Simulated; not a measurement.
# Bi4La2AuIr, a composed functional: a self-consistent calculation at fixed positions

Program: an electronic-structure code (development build), plane waves with its own PAW datasets. The cell is a crystal's, with a point defect. It was generated, and needn't be a real material.

## Input

Lengths are in Å, energies in eV and positions fractional. Keys for the starting density, mixing and convergence are left out.

```yaml
crystal:
  lattice:
    - [4.62105, -0.013173, 0.026687]
    - [-0.013173, 4.671676, 0.036842]
    - [0.057357, 0.079183, 9.806848]
  atoms:
    - { symbol: Bi, position: [0.259467, 0.294535, 0.807495] }
    - { symbol: Bi, position: [0.784222, 0.757209, 0.155986] }
    - { symbol: La, position: [0.701075, 0.735171, 0.757767] }
    - { symbol: La, position: [0.264843, 0.286231, 0.233779] }
    - { symbol: Bi, position: [0.762668, 0.259373, 0.508853] }
    - { symbol: Bi, position: [0.295848, 0.723351, 0.491016] }
    - { symbol: Au, position: [0.754595, 0.234395, 0.981768] }
    - { symbol: Ir, position: [0.246365, 0.799568, 0.982565] }
kpoints:
  mp_grid: { grid: [4, 4, 2], shift: [0.0, 0.0, 0.0] }
magnetization:
  spin_polarized: false
scf:
  occupations: { method: fermi_dirac }
  lower_state_search: "off"
hamiltonian:
  pseudopotentials: { kind: paw }
  xc: { exchange: { pbe: 0.2, b88: 0.8 }, correlation: lyp }
basis:
  ecutwfc: 420
```

## Result

- Free energy: -87316.7980 eV per cell, -10914.5998 eV per atom (its zero depends on the PAW datasets)
- Energy extrapolated to zero smearing: -87316.6925 eV per cell
- Valence electrons: 118
- k-points at the start of the run: 20
- Spin: not polarised

Electrons near each atom are the smooth valence density's integral over a sphere (radii in Å: Bi 1.40, La 1.40, Au 1.40, Ir 1.40). The spheres may overlap, only waves up to 11 Å⁻¹ are summed, and the values aren't ionic charges.

| Atom | Electrons |
|---|---|
| Bi 1 | 13.03 |
| Bi 2 | 13.02 |
| La 3 | 8.36 |
| La 4 | 8.24 |
| Bi 5 | 12.95 |
| Bi 6 | 12.96 |
| Au 7 | 17.95 |
| Ir 8 | 15.93 |

Long-wave Fourier components of the smooth valence density, as its integral over the cell times exp(-iG·r), in electrons:

| h k l | d, Å | Re | Im |
|---|---|---|---|
| 0 0 1 | 9.805 | 20.3 | 5.34 |
| 0 0 2 | 4.903 | 24.5 | 2.83 |
| 0 1 0 | 4.671 | -1.73 | -1.88 |
| 1 0 0 | 4.621 | -2.58 | 1.76 |
| 0 1 1 | 4.244 | 14.2 | -1.86 |
| 1 0 1 | 4.199 | 8.50 | -0.47 |
| 0 1 -1 | 4.191 | -0.61 | 1.40 |
| 1 0 -1 | 4.161 | -1.08 | 6.51 |
| 0 1 2 | 3.409 | 17.0 | -0.36 |
| 1 0 2 | 3.382 | 14.3 | 3.12 |
| 0 1 -2 | 3.355 | -5.21 | 1.43 |
| 1 0 -2 | 3.343 | -13.4 | 7.76 |
| 1 -1 0 | 3.295 | -13.3 | 4.12 |
| 1 1 0 | 3.276 | 15.2 | 0.25 |

This state isn't known to be the ground state.
